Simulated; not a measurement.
# K2Au2O4, Hartree-Fock: a self-consistent calculation at fixed positions

Program: an electronic-structure code (development build), plane waves with its own PAW datasets. The cell is a known structure type with other elements put in, then strained and with its atoms displaced. It was generated, and needn't be a real material.

## Input

Lengths are in Å, energies in eV and positions fractional. Keys for the starting density, mixing and convergence are left out.

```yaml
crystal:
  lattice:
    - [4.129551, -0.057294, 0.051064]
    - [2.148409, -6.198704, 0.137771]
    - [-0.07452, 0.112209, -6.295855]
  atoms:
    - { symbol: K, position: [0.282402, 0.332925, 0.738696] }
    - { symbol: K, position: [0.734238, 0.628217, 0.2859] }
    - { symbol: Au, position: [0.98049, 0.004771, 0.758756] }
    - { symbol: Au, position: [0.978154, 0.936876, 0.262442] }
    - { symbol: O, position: [0.118728, 0.757852, 0.98234] }
    - { symbol: O, position: [0.89559, 0.272133, 0.539777] }
    - { symbol: O, position: [0.896652, 0.194583, 0.022882] }
    - { symbol: O, position: [0.102112, 0.774135, 0.532356] }
kpoints:
  mp_grid: { grid: [3, 2, 2], shift: [0, 0, 0] }
magnetization:
  spin_polarized: false
scf:
  occupations: { method: fermi_dirac, width: 0.0328 }
hamiltonian:
  pseudopotentials: { kind: paw }
  xc: hf
basis:
  ecutwfc: 420
```

## Result

The hybrid ran on the mesh above. Its free energy and density were then corrected to a 5×3×3 mesh, by adding the change that a PBE run showed between the two meshes.

- Free energy: -31305.7422 eV per cell, -3913.2178 eV per atom (its zero depends on the PAW datasets)
- Valence electrons: 80
- k-points at the start of the run: 8
- Spin: not polarised

Electrons near each atom are the smooth valence density's integral over a sphere (radii in Å: K 1.40, Au 1.40, O 0.95). The spheres may overlap, only waves up to 11 Å⁻¹ are summed, and the values aren't ionic charges.

| Atom | Electrons |
|---|---|
| K 1 | 8.03 |
| K 2 | 7.93 |
| Au 3 | 17.97 |
| Au 4 | 17.74 |
| O 5 | 5.60 |
| O 6 | 5.60 |
| O 7 | 5.65 |
| O 8 | 5.77 |

Long-wave Fourier components of the smooth valence density, as the integral over the cell of the density times exp(-iG·r), in electrons:

| h k l | d, Å | Re | Im |
|---|---|---|---|
| 0 0 1 | 6.291 | -2.45 | 2.69 |
| 0 1 0 | 6.165 | 25.0 | 4.89 |
| 0 1 -1 | 4.484 | -12.5 | -2.89 |
| 0 1 1 | 4.327 | 18.3 | 1.15 |
| 1 1 0 | 3.946 | 31.6 | 7.63 |
| 1 0 0 | 3.883 | 41.7 | 3.40 |
| 1 1 -1 | 3.395 | 5.61 | -0.37 |
| 1 0 -1 | 3.321 | -11.9 | -2.21 |
| 1 1 1 | 3.293 | -0.34 | 3.88 |
| 1 0 1 | 3.288 | 11.1 | -0.32 |
| 0 0 2 | 3.146 | -16.2 | 0.17 |
| 0 2 0 | 3.083 | -0.04 | 7.18 |
| 1 2 0 | 2.952 | 17.0 | 12.5 |
| 1 -1 0 | 2.874 | 20.9 | -2.65 |

This state isn't known to be the ground state.
